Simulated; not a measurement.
# Te3Br5In4, r2SCAN: a self-consistent calculation at fixed positions

Program: an electronic-structure code (development build), plane waves with its own PAW datasets. The cell is a crystal's, with a point defect. It was generated, and needn't be a real material.

## Input

Lengths are in Å, energies in eV and positions fractional. Keys for the starting density, mixing and convergence are left out.

```yaml
crystal:
  lattice:
    - [7.125311, 0.003138, 0.001395]
    - [0.003235, 7.370146, -0.012158]
    - [3.378345, -0.010376, 7.181236]
  atoms:
    - { symbol: Te, position: [0.762011, 0.12702, 0.45321] }
    - { symbol: Te, position: [0.72689, 0.61503, 0.050281] }
    - { symbol: Br, position: [0.228076, 0.880938, 0.544711] }
    - { symbol: Te, position: [0.283257, 0.378886, 0.93274] }
    - { symbol: In, position: [0.822928, 0.294459, 0.138709] }
    - { symbol: In, position: [0.647571, 0.773971, 0.348907] }
    - { symbol: In, position: [0.145218, 0.71566, 0.880713] }
    - { symbol: In, position: [0.362552, 0.214638, 0.632784] }
    - { symbol: Br, position: [0.75133, 0.091793, 0.929022] }
    - { symbol: Br, position: [0.756812, 0.591734, 0.591947] }
    - { symbol: Br, position: [0.219701, 0.882121, 0.098224] }
    - { symbol: Br, position: [0.26819, 0.402288, 0.419099] }
kpoints:
  mp_grid: { grid: [3, 3, 3], shift: [0.0, 0.0, 0.5] }
magnetization:
  spin_polarized: false
scf:
  occupations: { method: fermi_dirac }
  lower_state_search: "off"
hamiltonian:
  pseudopotentials: { kind: paw }
  xc: r2scan
basis:
  ecutwfc: 500
```

## Result

- Free energy: -57401.9077 eV per cell, -4783.4923 eV per atom (its zero depends on the PAW datasets)
- Energy extrapolated to zero smearing: -57401.8318 eV per cell
- Valence electrons: 135
- k-points at the start of the run: 14
- Spin: not polarised

Electrons near each atom are the smooth valence density's integral over a sphere (radii in Å: Te 1.40, Br 1.40, In 1.40). The spheres may overlap, only waves up to 11 Å⁻¹ are summed, and the values aren't ionic charges.

| Atom | Electrons |
|---|---|
| Te 1 | 14.19 |
| Te 2 | 14.30 |
| Br 3 | 6.07 |
| Te 4 | 14.23 |
| In 5 | 11.55 |
| In 6 | 11.46 |
| In 7 | 11.56 |
| In 8 | 11.58 |
| Br 9 | 6.15 |
| Br 10 | 6.06 |
| Br 11 | 6.19 |
| Br 12 | 6.12 |

Long-wave Fourier components of the smooth valence density, as its integral over the cell times exp(-iG·r), in electrons:

| h k l | d, Å | Re | Im |
|---|---|---|---|
| 0 1 0 | 7.370 | -8.71 | -5.71 |
| 0 0 1 | 7.181 | 8.68 | -3.38 |
| 1 0 0 | 6.447 | -4.49 | 10.2 |
| 1 0 1 | 6.317 | 42.6 | -5.83 |
| 0 1 -1 | 5.152 | -25.8 | 9.94 |
| 0 1 1 | 5.135 | -17.4 | 5.83 |
| 1 1 0 | 4.858 | -2.49 | 7.70 |
| 1 -1 0 | 4.847 | 3.57 | 0.39 |
| 1 -1 1 | 4.798 | 13.0 | -3.35 |
| 1 1 1 | 4.795 | -16.1 | -7.74 |
| 1 0 -1 | 4.021 | -16.7 | -5.70 |
| 1 0 2 | 3.927 | 8.76 | 5.26 |
| 0 2 0 | 3.685 | -25.0 | -6.85 |
| 0 0 2 | 3.590 | 30.9 | 4.51 |

This state isn't known to be the ground state.
